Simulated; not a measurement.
# K2Fe4S6, revPBE: a self-consistent calculation at fixed positions

Program: an electronic-structure code (development build), plane waves with its own PAW datasets. The cell matches entry 9000769 of the Crystallography Open Database, at 1.003 times its volume per atom.

## Input

Lengths are in Å, energies in eV and positions fractional. Keys for the starting density, mixing and convergence are left out.

```yaml
crystal:
  lattice:
    - [4.52952024, 5.51561316, 0.0]
    - [4.52952024, -5.51561316, 0.0]
    - [0.0, 0.0, -5.43702606]
  atoms:
    - { symbol: K, position: [0.6699, 0.3301, 0.75] }
    - { symbol: K, position: [0.3301, 0.6699, 0.25] }
    - { symbol: Fe, position: [0.8502, 0.8502, 0.0] }
    - { symbol: Fe, position: [0.1498, 0.1498, 0.5] }
    - { symbol: Fe, position: [0.1498, 0.1498, 0.0] }
    - { symbol: Fe, position: [0.8502, 0.8502, 0.5] }
    - { symbol: S, position: [0.1191, 0.8809, 0.75] }
    - { symbol: S, position: [0.8809, 0.1191, 0.25] }
    - { symbol: S, position: [0.6033, 0.8315, 0.75] }
    - { symbol: S, position: [0.3967, 0.1685, 0.25] }
    - { symbol: S, position: [0.8315, 0.6033, 0.25] }
    - { symbol: S, position: [0.1685, 0.3967, 0.75] }
kpoints:
  mp_grid: { grid: [3, 3, 4], shift: [0.5, 0.5, 0.5] }
magnetization:
  spin_polarized: false
scf:
  occupations: { method: fermi_dirac }
  lower_state_search: "off"
hamiltonian:
  pseudopotentials: { kind: paw }
  xc: revpbe
basis:
  ecutwfc: 420
```

## Result

- Free energy: -26451.7749 eV per cell, -2204.3146 eV per atom (its zero depends on the PAW datasets)
- Energy extrapolated to zero smearing: -26451.6188 eV per cell
- Valence electrons: 118
- k-points at the start of the run: 8
- Spin: not polarised

Electrons near each atom are the smooth valence density's integral over a sphere (radii in Å: K 1.40, Fe 1.40, S 1.32). The spheres may overlap, only waves up to 11 Å⁻¹ are summed, and the values aren't ionic charges.

| Atom | Electrons |
|---|---|
| K 1 | 7.80 |
| K 2 | 7.80 |
| Fe 3 | 15.98 |
| Fe 4 | 15.98 |
| Fe 5 | 15.98 |
| Fe 6 | 15.98 |
| S 7 | 5.41 |
| S 8 | 5.41 |
| S 9 | 5.36 |
| S 10 | 5.36 |
| S 11 | 5.36 |
| S 12 | 5.36 |

Long-wave Fourier components of the smooth valence density, as its integral over the cell times exp(-iG·r), in electrons:

| h k l | d, Å | Re | Im |
|---|---|---|---|
| 0 1 0 | 7.001 | 31.9 | 0.00 |
| 1 0 0 | 7.001 | 31.9 | 0.00 |
| 1 -1 0 | 5.516 | 52.7 | 0.00 |
| 1 1 0 | 4.529 | -10.7 | 0.00 |
| 0 1 1 | 4.294 | 3.71 | 0.00 |
| 0 1 -1 | 4.294 | -3.71 | 0.00 |
| 1 0 1 | 4.294 | -3.71 | 0.00 |
| 1 0 -1 | 4.294 | 3.71 | 0.00 |
| 1 -1 1 | 3.872 | 2.90 | 0.00 |
| 1 -1 -1 | 3.872 | -2.90 | 0.00 |
| 0 2 0 | 3.500 | -22.4 | 0.00 |
| 2 0 0 | 3.500 | -22.4 | 0.00 |
| 1 -2 0 | 3.407 | 37.2 | 0.00 |
| 2 -1 0 | 3.407 | 37.2 | 0.00 |

This state isn't known to be the ground state.
